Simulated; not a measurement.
# Ce2Co2SiC, PBEsol: a self-consistent calculation at fixed positions

Program: an electronic-structure code (development build), plane waves with its own PAW datasets. The cell is a known structure type with other elements put in, then strained and with its atoms displaced. It was generated, and needn't be a real material.

## Input

Lengths are in Å, energies in eV and positions fractional. Keys for the starting density, mixing and convergence are left out.

```yaml
crystal:
  lattice:
    - [-1.988491, 3.095005, 4.480947]
    - [4.000224, 0.024509, -0.0063]
    - [2.025881, 3.077575, -4.452457]
  atoms:
    - { symbol: Ce, position: [0.282097, 0.847967, 0.677969] }
    - { symbol: Ce, position: [0.706225, 0.204198, 0.29198] }
    - { symbol: Co, position: [0.770959, 0.457597, 0.787251] }
    - { symbol: Co, position: [0.196053, 0.494878, 0.197357] }
    - { symbol: Si, position: [0.050964, 0.091611, 0.95684] }
    - { symbol: C, position: [0.463918, 0.497806, 0.528568] }
kpoints:
  mp_grid: { grid: [4, 5, 4], shift: [0.5, 0.5, 0.0] }
magnetization:
  spin_polarized: false
scf:
  occupations: { method: gaussian, width: 0.0259 }
  lower_state_search: "off"
hamiltonian:
  pseudopotentials: { kind: paw }
  xc: pbesol
basis:
  ecutwfc: 420
```

## Result

- Free energy: -24025.1942 eV per cell, -4004.1990 eV per atom (its zero depends on the PAW datasets)
- Energy extrapolated to zero smearing: -24025.1911 eV per cell
- Valence electrons: 66
- k-points at the start of the run: 40
- Spin: not polarised

Electrons near each atom are the smooth valence density's integral over a sphere (radii in Å: Ce 1.40, Co 1.39, Si 1.40, C 1.06). The spheres may overlap, only waves up to 11 Å⁻¹ are summed, and the values aren't ionic charges.

| Atom | Electrons |
|---|---|
| Ce 1 | 9.41 |
| Ce 2 | 9.29 |
| Co 3 | 17.21 |
| Co 4 | 17.13 |
| Si 5 | 3.55 |
| C 6 | 3.88 |

Long-wave Fourier components of the smooth valence density, as its integral over the cell times exp(-iG·r), in electrons:

| h k l | d, Å | Re | Im |
|---|---|---|---|
| 1 0 0 | 5.099 | 2.37 | -1.08 |
| 0 0 1 | 5.055 | 1.90 | 1.24 |
| 1 0 -1 | 4.463 | 21.9 | 2.32 |
| 1 -1 -1 | 3.655 | -26.6 | 1.66 |
| 0 1 0 | 3.646 | -23.3 | -6.03 |
| 0 1 1 | 3.376 | -11.2 | -1.01 |
| 1 -1 0 | 3.338 | -15.6 | -0.73 |
| 1 0 1 | 3.086 | -8.92 | -2.08 |
| 1 1 0 | 2.695 | 5.40 | -1.52 |
| 2 0 -1 | 2.690 | 8.58 | -1.13 |
| 1 -1 -2 | 2.689 | 3.95 | 1.70 |
| 2 -1 -1 | 2.683 | 2.00 | 1.88 |
| 1 0 -2 | 2.671 | 12.2 | -2.45 |
| 0 1 -1 | 2.663 | -1.86 | -2.36 |

This state isn't known to be the ground state.
